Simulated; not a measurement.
# B2Os2Lu, PBE: a self-consistent calculation at fixed positions

Program: an electronic-structure code (development build), plane waves with its own PAW datasets. The cell is a known structure type with other elements put in, then strained and with its atoms displaced. It was generated, and needn't be a real material.

## Input

Lengths are in Å, energies in eV and positions fractional. Keys for the starting density, mixing and convergence are left out.

```yaml
crystal:
  lattice:
    - [-0.061022, 3.687353, -0.091699]
    - [3.677619, -0.061022, -0.089796]
    - [1.917468, 1.924648, -4.662783]
  atoms:
    - { symbol: B, position: [0.376673, 0.377199, 0.247308] }
    - { symbol: B, position: [0.620194, 0.636887, 0.743314] }
    - { symbol: Os, position: [0.754016, 0.272137, 0.504458] }
    - { symbol: Os, position: [0.234895, 0.76576, 0.500952] }
    - { symbol: Lu, position: [0.991729, 0.002062, 0.001474] }
kpoints:
  mp_grid: { grid: [5, 5, 4], shift: [0.0, 0.5, 0.5] }
magnetization:
  spin_polarized: false
scf:
  occupations: { method: fermi_dirac }
  lower_state_search: "off"
hamiltonian:
  pseudopotentials: { kind: paw }
  xc: pbe
basis:
  ecutwfc: 420
```

## Result

- Free energy: -37814.3489 eV per cell, -7562.8698 eV per atom (its zero depends on the PAW datasets)
- Energy extrapolated to zero smearing: -37814.3044 eV per cell
- Valence electrons: 63
- k-points at the start of the run: 50
- Spin: not polarised

Electrons near each atom are the smooth valence density's integral over a sphere (radii in Å: B 1.15, Os 1.40, Lu 1.40). The spheres may overlap, only waves up to 11 Å⁻¹ are summed, and the values aren't ionic charges.

| Atom | Electrons |
|---|---|
| B 1 | 3.19 |
| B 2 | 3.28 |
| Os 3 | 15.59 |
| Os 4 | 15.60 |
| Lu 5 | 23.14 |

Long-wave Fourier components of the smooth valence density, as its integral over the cell times exp(-iG·r), in electrons:

| h k l | d, Å | Re | Im |
|---|---|---|---|
| 0 0 1 | 4.564 | -4.04 | 0.23 |
| 1 0 1 | 3.476 | 14.8 | 0.68 |
| 0 1 1 | 3.467 | 16.8 | -0.46 |
| 1 0 0 | 3.357 | 17.2 | 0.97 |
| 0 1 0 | 3.350 | 15.7 | -0.08 |
| 1 -1 0 | 2.647 | 2.54 | -1.29 |
| 1 1 1 | 2.556 | 2.64 | 2.00 |
| 1 0 2 | 2.406 | 17.3 | 0.59 |
| 0 1 2 | 2.402 | 15.5 | -0.36 |
| 1 1 2 | 2.299 | 27.0 | -1.24 |
| 1 -1 1 | 2.290 | 26.8 | 2.55 |
| 1 0 -1 | 2.289 | 14.7 | 0.81 |
| 1 -1 -1 | 2.289 | 26.9 | 3.24 |
| 0 1 -1 | 2.288 | 15.5 | -0.15 |

This state isn't known to be the ground state.
